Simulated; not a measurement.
# La4Sb4Au4, PBE: a self-consistent calculation at fixed positions

Program: an electronic-structure code (development build), plane waves with its own PAW datasets. The cell is disordered. It was generated, and needn't be a real material.

## Input

Lengths are in Å, energies in eV and positions fractional. Keys for the starting density, mixing and convergence are left out.

```yaml
crystal:
  lattice:
    - [7.675766, -1.772838, 0.537682]
    - [1.158779, 6.426664, 1.196953]
    - [-2.039626, 0.706193, 6.573862]
  atoms:
    - { symbol: La, position: [0.526467, 0.697502, 0.328893] }
    - { symbol: La, position: [0.139807, 0.393559, 0.223745] }
    - { symbol: Sb, position: [0.93646, 0.592286, 0.48646] }
    - { symbol: Sb, position: [0.301255, 0.671094, 0.865479] }
    - { symbol: Sb, position: [0.506764, 0.189284, 0.251868] }
    - { symbol: Sb, position: [0.472645, 0.97171, 0.637857] }
    - { symbol: Au, position: [0.87735, 0.076242, 0.02786] }
    - { symbol: Au, position: [0.835848, 0.011452, 0.416816] }
    - { symbol: Au, position: [0.715746, 0.280575, 0.60519] }
    - { symbol: Au, position: [0.971704, 0.819466, 0.813212] }
    - { symbol: La, position: [0.69073, 0.510229, 0.955107] }
    - { symbol: La, position: [0.198529, 0.225733, 0.770248] }
kpoints:
  mp_grid: { grid: [3, 3, 3], shift: [0.5, 0.5, 0.5] }
magnetization:
  spin_polarized: false
scf:
  occupations: { method: fermi_dirac }
  lower_state_search: "off"
hamiltonian:
  pseudopotentials: { kind: paw }
  xc: pbe
basis:
  ecutwfc: 420
```

## Result

- Free energy: -103540.3767 eV per cell, -8628.3647 eV per atom (its zero depends on the PAW datasets)
- Energy extrapolated to zero smearing: -103540.2458 eV per cell
- Valence electrons: 180
- k-points at the start of the run: 14
- Spin: not polarised

Electrons near each atom are the smooth valence density's integral over a sphere (radii in Å: La 1.40, Sb 1.40, Au 1.40). The spheres may overlap, only waves up to 11 Å⁻¹ are summed, and the values aren't ionic charges.

| Atom | Electrons |
|---|---|
| La 1 | 8.26 |
| La 2 | 8.26 |
| Sb 3 | 13.16 |
| Sb 4 | 13.28 |
| Sb 5 | 13.30 |
| Sb 6 | 13.21 |
| Au 7 | 17.81 |
| Au 8 | 17.91 |
| Au 9 | 17.94 |
| Au 10 | 17.90 |
| La 11 | 8.22 |
| La 12 | 8.22 |

Long-wave Fourier components of the smooth valence density, as its integral over the cell times exp(-iG·r), in electrons:

| h k l | d, Å | Re | Im |
|---|---|---|---|
| 1 0 0 | 7.655 | 12.8 | 32.5 |
| 0 0 1 | 6.549 | -11.2 | 15.2 |
| 0 1 0 | 6.477 | 19.9 | -6.58 |
| 1 0 -1 | 5.709 | 0.76 | -28.8 |
| 0 1 1 | 5.204 | -20.5 | 8.31 |
| 1 1 0 | 4.992 | 18.6 | 28.8 |
| 1 -1 0 | 4.899 | -11.8 | 5.98 |
| 1 -1 -1 | 4.710 | 4.87 | 20.1 |
| 1 0 1 | 4.469 | 16.4 | -10.0 |
| 0 1 -1 | 4.175 | 14.2 | 5.00 |
| 1 1 1 | 3.986 | 26.4 | 8.53 |
| 1 1 -1 | 3.954 | 14.8 | -12.5 |
| 2 0 0 | 3.827 | 9.46 | 27.4 |
| 2 0 -1 | 3.722 | -2.74 | 11.5 |

This state isn't known to be the ground state.
